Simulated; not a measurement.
# Lu3Mg3ZnAgF3, PBE: a self-consistent calculation at fixed positions

Program: an electronic-structure code (development build), plane waves with its own PAW datasets. The cell is a stack of two films. It was generated, and needn't be a real material.

## Input

Lengths are in Å, energies in eV and positions fractional. Keys for the starting density, mixing and convergence are left out.

```yaml
crystal:
  lattice:
    - [3.858294, -0.020688, 0.013264]
    - [0.020688, -3.707806, 0.028364]
    - [0.053359, -0.114105, 15.50247]
  atoms:
    - { symbol: Lu, position: [0.066684, 0.962496, 0.18199] }
    - { symbol: Lu, position: [0.043917, 0.94985, 0.411478] }
    - { symbol: Lu, position: [0.046815, 0.070159, 0.614243] }
    - { symbol: Mg, position: [0.522892, 0.543229, 0.052992] }
    - { symbol: Mg, position: [0.491767, 0.505794, 0.29214] }
    - { symbol: Mg, position: [0.510551, 0.512256, 0.506872] }
    - { symbol: Zn, position: [0.379204, 0.61424, 0.760878] }
    - { symbol: Ag, position: [0.914005, 0.080033, 0.899306] }
    - { symbol: F, position: [0.322158, 0.551488, 0.889132] }
    - { symbol: F, position: [0.398973, 0.08443, 0.764362] }
    - { symbol: F, position: [0.899259, 0.637919, 0.782387] }
kpoints:
  mp_grid: { grid: [5, 5, 2], shift: [0.0, 0.0, 0.0] }
magnetization:
  spin_polarized: false
scf:
  occupations: { method: fermi_dirac }
  lower_state_search: "off"
hamiltonian:
  pseudopotentials: { kind: paw }
  xc: pbe
basis:
  ecutwfc: 420
```

## Result

- Free energy: -63301.7858 eV per cell, -5754.7078 eV per atom (its zero depends on the PAW datasets)
- Energy extrapolated to zero smearing: -63301.6933 eV per cell
- Valence electrons: 157
- k-points at the start of the run: 26
- Spin: not polarised

Electrons near each atom are the smooth valence density's integral over a sphere (radii in Å: Lu 1.40, Mg 1.40, Zn 1.40, Ag 1.40, F 0.96). The spheres may overlap, only waves up to 11 Å⁻¹ are summed, and the values aren't ionic charges.

| Atom | Electrons |
|---|---|
| Lu 1 | 22.79 |
| Lu 2 | 22.90 |
| Lu 3 | 22.79 |
| Mg 4 | 8.75 |
| Mg 5 | 9.02 |
| Mg 6 | 9.13 |
| Zn 7 | 12.39 |
| Ag 8 | 17.78 |
| F 9 | 6.69 |
| F 10 | 6.80 |
| F 11 | 6.75 |

Long-wave Fourier components of the smooth valence density, as its integral over the cell times exp(-iG·r), in electrons:

| h k l | d, Å | Re | Im |
|---|---|---|---|
| 0 0 1 | 15.501 | -9.05 | 9.53 |
| 0 0 2 | 7.750 | -10.6 | 7.49 |
| 0 0 3 | 5.167 | -20.5 | 2.20 |
| 0 0 4 | 3.875 | -18.6 | 15.0 |
| 1 0 0 | 3.858 | 34.5 | -22.1 |
| 1 0 1 | 3.750 | -12.3 | 2.78 |
| 1 0 -1 | 3.738 | -10.8 | 13.0 |
| 0 1 0 | 3.707 | 32.1 | 7.89 |
| 0 1 1 | 3.618 | -4.08 | -6.25 |
| 0 1 -1 | 3.594 | -21.3 | 8.45 |
| 1 0 2 | 3.463 | -4.76 | 7.46 |
| 1 0 -2 | 3.445 | 9.45 | 15.0 |
| 0 1 2 | 3.364 | -6.28 | -16.3 |
| 0 1 -2 | 3.325 | 5.50 | 0.09 |

This state isn't known to be the ground state.
